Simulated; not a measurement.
# Rb3GaF6, PBE: a self-consistent calculation at fixed positions

Program: an electronic-structure code (development build), plane waves with its own PAW datasets. The cell is a known structure type with other elements put in, then strained and with its atoms displaced. It was generated, and needn't be a real material.

## Input

Lengths are in Å, energies in eV and positions fractional. Keys for the starting density, mixing and convergence are left out.

```yaml
crystal:
  lattice:
    - [0.004287, 4.732411, 4.733722]
    - [4.766495, 0.019812, 4.718197]
    - [4.772003, 4.722394, 0.014304]
  atoms:
    - { symbol: Rb, position: [0.744435, 0.755675, 0.748648] }
    - { symbol: Rb, position: [0.24923, 0.249606, 0.264433] }
    - { symbol: Rb, position: [0.994101, 0.99167, 0.009499] }
    - { symbol: Ga, position: [0.514114, 0.481262, 0.499554] }
    - { symbol: F, position: [0.308654, 0.702922, 0.701375] }
    - { symbol: F, position: [0.708503, 0.294761, 0.69544] }
    - { symbol: F, position: [0.703369, 0.292681, 0.301522] }
    - { symbol: F, position: [0.294978, 0.713381, 0.295352] }
    - { symbol: F, position: [0.700104, 0.708871, 0.292449] }
    - { symbol: F, position: [0.289902, 0.292566, 0.704825] }
kpoints:
  mp_grid: { grid: [4, 4, 4], shift: [0.0, 0.5, 0.5] }
magnetization:
  spin_polarized: false
scf:
  occupations: { method: fermi_dirac }
  lower_state_search: "off"
hamiltonian:
  pseudopotentials: { kind: paw }
  xc: pbe
basis:
  ecutwfc: 420
```

## Result

- Free energy: -18445.9674 eV per cell, -1844.5967 eV per atom (its zero depends on the PAW datasets)
- Energy extrapolated to zero smearing: -18445.9674 eV per cell
- Valence electrons: 82
- k-points at the start of the run: 32
- Spin: not polarised

Electrons near each atom are the smooth valence density's integral over a sphere (radii in Å: Rb 1.40, Ga 1.40, F 0.96). The spheres may overlap, only waves up to 11 Å⁻¹ are summed, and the values aren't ionic charges.

| Atom | Electrons |
|---|---|
| Rb 1 | 7.42 |
| Rb 2 | 7.42 |
| Rb 3 | 7.48 |
| Ga 4 | 13.02 |
| F 5 | 6.68 |
| F 6 | 6.72 |
| F 7 | 6.72 |
| F 8 | 6.69 |
| F 9 | 6.70 |
| F 10 | 6.69 |

Long-wave Fourier components of the smooth valence density, as its integral over the cell times exp(-iG·r), in electrons:

| h k l | d, Å | Re | Im |
|---|---|---|---|
| 1 1 1 | 5.482 | -15.1 | -0.13 |
| 1 0 0 | 5.475 | -16.1 | 1.24 |
| 0 0 1 | 5.459 | -16.8 | -0.52 |
| 0 1 0 | 5.451 | -14.5 | -0.81 |
| 0 1 1 | 4.767 | 19.7 | 1.99 |
| 1 1 0 | 4.719 | 19.3 | -0.27 |
| 1 0 1 | 4.717 | 19.6 | -1.06 |
| 1 1 2 | 3.357 | 16.1 | 0.17 |
| 1 0 -1 | 3.354 | 15.9 | -0.23 |
| 1 2 1 | 3.353 | 15.1 | 0.76 |
| 1 -1 0 | 3.350 | 15.4 | -0.86 |
| 2 1 1 | 3.347 | 15.6 | -1.70 |
| 0 1 -1 | 3.326 | 15.2 | 2.76 |
| 1 2 2 | 2.872 | -3.86 | -1.52 |

This state isn't known to be the ground state.
